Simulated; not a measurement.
# Ba2BiDyC6, a composed functional: a self-consistent calculation at fixed positions

Program: an electronic-structure code (development build), plane waves with its own PAW datasets. The cell is a known structure type with other elements put in, at an estimated volume. It was generated, and needn't be a real material.

## Input

Lengths are in Å, energies in eV and positions fractional. Keys for the starting density, mixing and convergence are left out.

```yaml
crystal:
  lattice:
    - [0.0, 4.232451, 4.232451]
    - [4.232451, 0.0, 4.232451]
    - [4.232451, 4.232451, 0.0]
  atoms:
    - { symbol: Ba, position: [0.25, 0.25, 0.25] }
    - { symbol: Ba, position: [0.75, 0.75, 0.75] }
    - { symbol: Bi, position: [0.0, 0.0, 0.0] }
    - { symbol: Dy, position: [0.5, 0.5, 0.5] }
    - { symbol: C, position: [0.758, 0.242, 0.242] }
    - { symbol: C, position: [0.242, 0.758, 0.242] }
    - { symbol: C, position: [0.242, 0.758, 0.758] }
    - { symbol: C, position: [0.758, 0.242, 0.758] }
    - { symbol: C, position: [0.242, 0.242, 0.758] }
    - { symbol: C, position: [0.758, 0.758, 0.242] }
kpoints:
  mp_grid: { grid: [4, 4, 4], shift: [0.0, 0.0, 0.0] }
magnetization:
  spin_polarized: false
scf:
  occupations: { method: gaussian, width: 0.0357 }
  lower_state_search: "off"
hamiltonian:
  pseudopotentials: { kind: paw }
  xc:
    exchange: { pbe: { weight: 1.0, kappa: 1.154, mu: 0.1642 } }
    correlation: pbesol
basis:
  ecutwfc: 420
```

## Result

- Free energy: -36163.6009 eV per cell, -3616.3601 eV per atom (its zero depends on the PAW datasets)
- Energy extrapolated to zero smearing: -36163.5959 eV per cell
- Valence electrons: 79
- k-points at the start of the run: 8
- Spin: not polarised

Electrons near each atom are the smooth valence density's integral over a sphere (radii in Å: Ba 1.40, Bi 1.40, Dy 1.40, C 1.06). The spheres may overlap, only waves up to 11 Å⁻¹ are summed, and the values aren't ionic charges.

| Atom | Electrons |
|---|---|
| Ba 1 | 7.47 |
| Ba 2 | 7.47 |
| Bi 3 | 13.97 |
| Dy 4 | 18.77 |
| C 5 | 3.61 |
| C 6 | 3.61 |
| C 7 | 3.61 |
| C 8 | 3.61 |
| C 9 | 3.61 |
| C 10 | 3.61 |

Long-wave Fourier components of the smooth valence density, as its integral over the cell times exp(-iG·r), in electrons:

| h k l | d, Å | Re | Im |
|---|---|---|---|
| 0 0 1 | 4.887 | -4.19 | 0.00 |
| 0 1 0 | 4.887 | -4.19 | 0.00 |
| 1 0 0 | 4.887 | -4.19 | 0.00 |
| 1 1 1 | 4.887 | -4.19 | 0.00 |
| 0 1 1 | 4.232 | 20.8 | 0.00 |
| 1 0 1 | 4.232 | 20.8 | 0.00 |
| 1 1 0 | 4.232 | 20.8 | 0.00 |
| 0 1 -1 | 2.993 | 22.6 | 0.00 |
| 1 0 -1 | 2.993 | 22.6 | 0.00 |
| 1 1 2 | 2.993 | 22.6 | 0.00 |
| 1 -1 0 | 2.993 | 22.6 | 0.00 |
| 1 2 1 | 2.993 | 22.6 | 0.00 |
| 2 1 1 | 2.993 | 22.6 | 0.00 |
| 1 1 -1 | 2.552 | -4.73 | 0.00 |

This state isn't known to be the ground state.
